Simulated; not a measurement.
# Ba2CaMoO6, PBE: a self-consistent calculation at fixed positions

Program: an electronic-structure code (development build), plane waves with its own PAW datasets. The cell is disordered. It was generated, and needn't be a real material.

## Input

Lengths are in Å, energies in eV and positions fractional. Keys for the starting density, mixing and convergence are left out.

```yaml
crystal:
  lattice:
    - [6.250439, -0.329915, -0.868118]
    - [-0.082355, 4.433485, 0.764771]
    - [0.072304, -0.290841, 5.266754]
  atoms:
    - { symbol: Ba, position: [0.996495, 0.976968, 0.713106] }
    - { symbol: Ba, position: [0.482903, 0.130797, 0.481401] }
    - { symbol: Ca, position: [0.588449, 0.585417, 0.910841] }
    - { symbol: Mo, position: [0.121771, 0.423961, 0.113278] }
    - { symbol: O, position: [0.593661, 0.076357, 0.04083] }
    - { symbol: O, position: [0.421729, 0.653023, 0.263094] }
    - { symbol: O, position: [0.815337, 0.472751, 0.599823] }
    - { symbol: O, position: [0.828424, 0.363448, 0.300001] }
    - { symbol: O, position: [0.34446, 0.920657, 0.036308] }
    - { symbol: O, position: [0.792597, 0.987789, 0.264829] }
kpoints:
  mp_grid: { grid: [3, 4, 4], shift: [0.0, 0.5, 0.0] }
magnetization:
  spin_polarized: false
scf:
  occupations: { method: fermi_dirac }
  lower_state_search: "off"
hamiltonian:
  pseudopotentials: { kind: paw }
  xc: pbe
basis:
  ecutwfc: 420
```

## Result

- Free energy: -22063.3506 eV per cell, -2206.3351 eV per atom (its zero depends on the PAW datasets)
- Energy extrapolated to zero smearing: -22063.2115 eV per cell
- Valence electrons: 80
- k-points at the start of the run: 24
- Spin: not polarised

Electrons near each atom are the smooth valence density's integral over a sphere (radii in Å: Ba 1.40, Ca 1.40, Mo 1.40, O 0.95). The spheres may overlap, only waves up to 11 Å⁻¹ are summed, and the values aren't ionic charges.

| Atom | Electrons |
|---|---|
| Ba 1 | 7.54 |
| Ba 2 | 7.59 |
| Ca 3 | 8.70 |
| Mo 4 | 12.46 |
| O 5 | 5.61 |
| O 6 | 5.63 |
| O 7 | 5.58 |
| O 8 | 5.53 |
| O 9 | 5.55 |
| O 10 | 5.52 |

Long-wave Fourier components of the smooth valence density, as its integral over the cell times exp(-iG·r), in electrons:

| h k l | d, Å | Re | Im |
|---|---|---|---|
| 1 0 0 | 6.253 | -4.75 | 6.82 |
| 0 0 1 | 5.208 | 10.4 | -12.8 |
| 0 1 0 | 4.455 | -3.09 | -4.60 |
| 1 0 -1 | 4.240 | -1.38 | -10.6 |
| 1 0 1 | 3.799 | -7.45 | -6.46 |
| 1 -1 0 | 3.774 | -8.85 | 6.62 |
| 0 1 1 | 3.576 | -6.05 | 6.77 |
| 1 1 0 | 3.498 | -1.80 | -6.57 |
| 1 -1 -1 | 3.312 | -15.9 | -1.46 |
| 0 1 -1 | 3.222 | 2.38 | 2.10 |
| 2 0 0 | 3.126 | 3.32 | 0.58 |
| 1 1 1 | 2.932 | 0.71 | 2.55 |
| 1 1 -1 | 2.877 | -8.52 | -4.01 |
| 1 -1 1 | 2.852 | 13.0 | 18.3 |

This state isn't known to be the ground state.
